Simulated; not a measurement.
# Al2HgSe4, r2SCAN: a self-consistent calculation at fixed positions

Program: an electronic-structure code (development build), plane waves with its own PAW datasets. The cell is a slab in vacuum. It was generated, and needn't be a real material.

## Input

Lengths are in Å, energies in eV and positions fractional. Keys for the starting density, mixing and convergence are left out.

```yaml
crystal:
  lattice:
    - [5.582515, 0.0, 0.0]
    - [2.791411, -5.88078, 0.0]
    - [0.0, 0.0, 12.594467]
  atoms:
    - { symbol: Al, position: [0.750115, 0.488928, 0.030017] }
    - { symbol: Hg, position: [0.071621, 0.90801, 0.135867] }
    - { symbol: Se, position: [0.248328, 0.98204, 0.272749] }
    - { symbol: Se, position: [0.592546, 0.350945, 0.382047] }
    - { symbol: Se, position: [0.666337, 0.194119, 0.079976] }
    - { symbol: Se, position: [0.978687, 0.550917, 0.194507] }
    - { symbol: Al, position: [0.66359, 0.615853, 0.330331] }
kpoints:
  mp_grid: { grid: [4, 3, 1], shift: [0.0, 0.5, 0.0] }
magnetization:
  spin_polarized: false
scf:
  occupations: { method: gaussian, width: 0.0348 }
  lower_state_search: "off"
hamiltonian:
  pseudopotentials: { kind: paw }
  xc: r2scan
basis:
  ecutwfc: 500
```

## Result

- Free energy: -36818.0291 eV per cell, -5259.7184 eV per atom (its zero depends on the PAW datasets)
- Energy extrapolated to zero smearing: -36818.0267 eV per cell
- Valence electrons: 90
- k-points at the start of the run: 7
- Spin: not polarised

Electrons near each atom are the smooth valence density's integral over a sphere (radii in Å: Al 1.40, Hg 1.40, Se 1.40). The spheres may overlap, only waves up to 11 Å⁻¹ are summed, and the values aren't ionic charges.

| Atom | Electrons |
|---|---|
| Al 1 | 1.89 |
| Hg 2 | 18.99 |
| Se 3 | 15.31 |
| Se 4 | 15.08 |
| Se 5 | 15.20 |
| Se 6 | 15.05 |
| Al 7 | 2.42 |

Long-wave Fourier components of the smooth valence density, as its integral over the cell times exp(-iG·r), in electrons:

| h k l | d, Å | Re | Im |
|---|---|---|---|
| 0 0 1 | 12.595 | 19.2 | -65.6 |
| 0 0 2 | 6.297 | -17.7 | -19.7 |
| 0 1 0 | 5.881 | 8.46 | -8.56 |
| 0 1 1 | 5.329 | 11.8 | -3.63 |
| 0 1 -1 | 5.329 | 12.7 | 10.7 |
| 1 1 0 | 5.043 | 26.5 | 3.41 |
| 1 0 0 | 5.043 | 9.29 | 3.20 |
| 1 1 1 | 4.682 | 1.29 | -4.78 |
| 1 1 -1 | 4.682 | 6.71 | 23.0 |
| 1 0 1 | 4.682 | 11.7 | -8.48 |
| 1 0 -1 | 4.682 | 21.8 | 15.6 |
| 0 1 2 | 4.298 | 6.61 | -27.0 |
| 0 1 -2 | 4.298 | -13.7 | -0.75 |
| 0 0 3 | 4.198 | -7.99 | -13.8 |

This state isn't known to be the ground state.
